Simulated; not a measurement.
# Nb2O4Na2, r2SCAN: a self-consistent calculation at fixed positions

Program: an electronic-structure code (development build), plane waves with its own PAW datasets. The cell matches entry 1542166 of the Crystallography Open Database, at 1.048 times its volume per atom.

## Input

Lengths are in Å, energies in eV and positions fractional. Keys for the starting density, mixing and convergence are left out.

```yaml
crystal:
  lattice:
    - [3.00109158, 0.0, 0.0]
    - [-1.50054579, 2.59902655, 0.0]
    - [0.0, 0.0, 11.82866788]
  atoms:
    - { symbol: Nb, position: [0.6667, 0.3333, 0.25] }
    - { symbol: Nb, position: [0.3334, 0.6667, 0.75] }
    - { symbol: O, position: [0.3333, 0.6667, 0.1418] }
    - { symbol: O, position: [0.6666, 0.3333, 0.6418] }
    - { symbol: O, position: [0.3333, 0.6667, 0.3582] }
    - { symbol: O, position: [0.6667, 0.3334, 0.8582] }
    - { symbol: Na, position: [0.0, 0.0, 0.0] }
    - { symbol: Na, position: [0.0, 0.0, 0.5] }
kpoints:
  mp_grid: { grid: [7, 7, 2], shift: [0.0, 0.0, 0.5] }
magnetization:
  spin_polarized: false
scf:
  occupations: { method: methfessel_paxton, width: 0.0122 }
  lower_state_search: "off"
hamiltonian:
  pseudopotentials: { kind: paw }
  xc: r2scan
basis:
  ecutwfc: 500
```

## Result

- Free energy: -14387.9870 eV per cell, -1798.4984 eV per atom (its zero depends on the PAW datasets)
- Energy extrapolated to zero smearing: -14387.9870 eV per cell
- Valence electrons: 68
- k-points at the start of the run: 49
- Spin: not polarised

Electrons near each atom are the smooth valence density's integral over a sphere (radii in Å: Nb 1.40, O 0.95, Na 1.40). The spheres may overlap, only waves up to 11 Å⁻¹ are summed, and the values aren't ionic charges.

| Atom | Electrons |
|---|---|
| Nb 1 | 11.63 |
| Nb 2 | 11.63 |
| O 3 | 5.76 |
| O 4 | 5.76 |
| O 5 | 5.76 |
| O 6 | 5.76 |
| Na 7 | 8.44 |
| Na 8 | 8.44 |

Long-wave Fourier components of the smooth valence density, as its integral over the cell times exp(-iG·r), in electrons:

| h k l | d, Å | Re | Im |
|---|---|---|---|
| 0 0 2 | 5.914 | -9.93 | 0.00 |
| 0 0 4 | 2.957 | 10.3 | 0.00 |
| 0 1 0 | 2.599 | -1.09 | 0.00 |
| 1 0 0 | 2.599 | -1.09 | 0.00 |
| 1 -1 0 | 2.599 | -1.09 | 0.00 |
| 0 1 1 | 2.538 | 1.22 | 0.00 |
| 0 1 -1 | 2.538 | -1.22 | 0.00 |
| 1 0 1 | 2.538 | -1.22 | 0.00 |
| 1 0 -1 | 2.538 | 1.22 | 0.01 |
| 1 -1 1 | 2.538 | 1.22 | 0.01 |
| 1 -1 -1 | 2.538 | -1.22 | -0.01 |
| 0 1 2 | 2.379 | 18.4 | 0.00 |
| 0 1 -2 | 2.379 | 18.4 | 0.00 |
| 1 0 2 | 2.379 | 18.4 | 0.00 |

This state isn't known to be the ground state.
